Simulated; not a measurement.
# Gd2Pt2, PBE +U: a self-consistent calculation at fixed positions

Program: an electronic-structure code (development build), plane waves with its own PAW datasets. The cell is a known structure type with other elements put in, at an estimated volume. It was generated, and needn't be a real material.

## Input

Lengths are in Å, energies in eV and positions fractional. Keys for the starting density, mixing and convergence are left out.

```yaml
crystal:
  lattice:
    - [3.823693, 0.0, 0.0]
    - [1.911847, -5.398818, 0.0]
    - [0.0, 0.0, -4.654753]
  atoms:
    - { symbol: Gd, position: [0.14, 0.72, 0.75] }
    - { symbol: Gd, position: [0.86, 0.28, 0.25] }
    - { symbol: Pt, position: [0.415, 0.17, 0.75] }
    - { symbol: Pt, position: [0.585, 0.83, 0.25] }
kpoints:
  mp_grid: { grid: [5, 4, 4], shift: [0.5, 0.0, 0.5] }
magnetization:
  spin_polarized: false
scf:
  occupations: { method: fermi_dirac, width: 0.047 }
hamiltonian:
  pseudopotentials: { kind: paw }
  xc: pbe
  hubbard:
    projectors: all-electron-ortho-atomic
    sites: [{ species: Pt, l: d, u_eff: 3.67 }]
basis:
  ecutwfc: 420
```

## Result

- Free energy: -43697.2338 eV per cell, -10924.3084 eV per atom (its zero depends on the PAW datasets)
- Energy extrapolated to zero smearing: -43697.1077 eV per cell
- Valence electrons: 72
- k-points at the start of the run: 22
- Spin: not polarised

Electrons near each atom are the smooth valence density's integral over a sphere (radii in Å: Gd 1.40, Pt 1.40). The spheres may overlap, only waves up to 11 Å⁻¹ are summed, and the values aren't ionic charges.

| Atom | Electrons |
|---|---|
| Gd 1 | 15.80 |
| Gd 2 | 15.80 |
| Pt 3 | 17.06 |
| Pt 4 | 17.06 |

Eigenvalues of the Hubbard occupation matrices (for one spin):

- Pt 3 5d: 0.90 0.92 0.92 0.93 0.94
- Pt 4 5d: 0.90 0.92 0.92 0.93 0.94

Long-wave Fourier components of the smooth valence density, as the integral over the cell of the density times exp(-iG·r), in electrons:

| h k l | d, Å | Re | Im |
|---|---|---|---|
| 0 1 0 | 5.399 | 9.28 | 0.00 |
| 1 0 0 | 3.604 | -6.45 | 0.00 |
| 1 1 0 | 3.604 | -6.45 | 0.00 |
| 0 1 1 | 3.525 | -1.38 | 0.00 |
| 0 1 -1 | 3.525 | 1.38 | 0.00 |
| 1 0 1 | 2.850 | 26.1 | 0.00 |
| 1 0 -1 | 2.850 | -26.1 | 0.00 |
| 1 1 1 | 2.850 | -26.1 | 0.00 |
| 1 1 -1 | 2.850 | 26.1 | 0.00 |
| 0 2 0 | 2.699 | -28.5 | 0.00 |
| 1 2 0 | 2.621 | -15.6 | 0.00 |
| 1 -1 0 | 2.621 | -15.6 | 0.00 |
| 0 2 1 | 2.335 | 19.8 | 0.00 |
| 0 2 -1 | 2.335 | -19.8 | 0.00 |

This state isn't known to be the ground state. Spin polarisation was switched off, and a magnetic state may lie much lower.
